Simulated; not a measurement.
# Tl2K2O2Ge2Sn6C2, a composed functional: a self-consistent calculation at fixed positions

Program: an electronic-structure code (development build), plane waves with its own PAW datasets. The cell is a stack of two films. It was generated, and needn't be a real material.

## Input

Lengths are in Å, energies in eV and positions fractional. Keys for the starting density, mixing and convergence are left out.

```yaml
crystal:
  lattice:
    - [6.234912, 0.017728, -0.000718]
    - [0.924969, 6.316322, 0.005928]
    - [-0.001001, 0.00832, 8.703405]
  atoms:
    - { symbol: Tl, position: [0.216293, 0.571141, 0.365646] }
    - { symbol: Tl, position: [0.530605, 0.208984, 0.073326] }
    - { symbol: K, position: [0.02025, 0.056955, 0.237933] }
    - { symbol: K, position: [0.753509, 0.621702, 0.15788] }
    - { symbol: O, position: [0.100163, 0.366392, 0.089537] }
    - { symbol: O, position: [0.610015, 0.330309, 0.305952] }
    - { symbol: Ge, position: [0.358163, 0.46843, 0.819345] }
    - { symbol: Ge, position: [0.845695, 0.995202, 0.817257] }
    - { symbol: Sn, position: [0.994303, 0.754054, 0.558765] }
    - { symbol: Sn, position: [0.165846, 0.281558, 0.539643] }
    - { symbol: Sn, position: [0.604479, 0.147777, 0.541711] }
    - { symbol: Sn, position: [0.496083, 0.659311, 0.576086] }
    - { symbol: C, position: [0.818453, 0.448823, 0.534174] }
    - { symbol: C, position: [0.28255, 0.974463, 0.5765] }
    - { symbol: Sn, position: [0.305732, 0.982922, 0.809648] }
    - { symbol: Sn, position: [0.830459, 0.483512, 0.802849] }
kpoints:
  mp_grid: { grid: [3, 3, 2], shift: [0.0, 0.0, 0.0] }
magnetization:
  spin_polarized: false
scf:
  occupations: { method: methfessel_paxton, width: 0.0498 }
  lower_state_search: "off"
hamiltonian:
  pseudopotentials: { kind: paw }
  xc: { exchange: { rpbe: 0.88, b88: 0.12 }, correlation: pbe }
basis:
  ecutwfc: 420
```

## Result

- Free energy: -72441.8645 eV per cell, -4527.6165 eV per atom (its zero depends on the PAW datasets)
- Energy extrapolated to zero smearing: -72441.8647 eV per cell
- Valence electrons: 176
- k-points at the start of the run: 10
- Spin: not polarised

Electrons near each atom are the smooth valence density's integral over a sphere (radii in Å: Tl 1.40, K 1.40, O 0.95, Ge 1.40, Sn 1.40, C 1.06). The spheres may overlap, only waves up to 11 Å⁻¹ are summed, and the values aren't ionic charges.

| Atom | Electrons |
|---|---|
| Tl 1 | 11.74 |
| Tl 2 | 11.29 |
| K 3 | 7.92 |
| K 4 | 7.91 |
| O 5 | 5.42 |
| O 6 | 5.52 |
| Ge 7 | 12.76 |
| Ge 8 | 12.72 |
| Sn 9 | 12.56 |
| Sn 10 | 12.79 |
| Sn 11 | 12.25 |
| Sn 12 | 12.54 |
| C 13 | 3.60 |
| C 14 | 3.93 |
| Sn 15 | 12.40 |
| Sn 16 | 12.22 |

Long-wave Fourier components of the smooth valence density, as its integral over the cell times exp(-iG·r), in electrons:

| h k l | d, Å | Re | Im |
|---|---|---|---|
| 0 0 1 | 8.703 | -24.7 | 30.2 |
| 0 1 0 | 6.314 | -13.2 | -14.5 |
| 1 0 0 | 6.167 | -2.21 | -5.10 |
| 0 1 1 | 5.115 | -2.67 | -3.45 |
| 0 1 -1 | 5.106 | 13.1 | -18.4 |
| 1 0 -1 | 5.033 | -4.01 | 14.0 |
| 1 0 1 | 5.030 | -1.16 | 6.24 |
| 1 1 0 | 4.778 | 2.80 | 14.7 |
| 0 0 2 | 4.352 | -0.30 | -5.19 |
| 1 1 1 | 4.191 | 2.97 | -4.30 |
| 1 1 -1 | 4.187 | -8.92 | -2.91 |
| 1 -1 0 | 4.118 | 4.82 | -7.88 |
| 1 -1 -1 | 3.725 | 6.16 | -6.99 |
| 1 -1 1 | 3.720 | 4.26 | -1.59 |

This state isn't known to be the ground state.
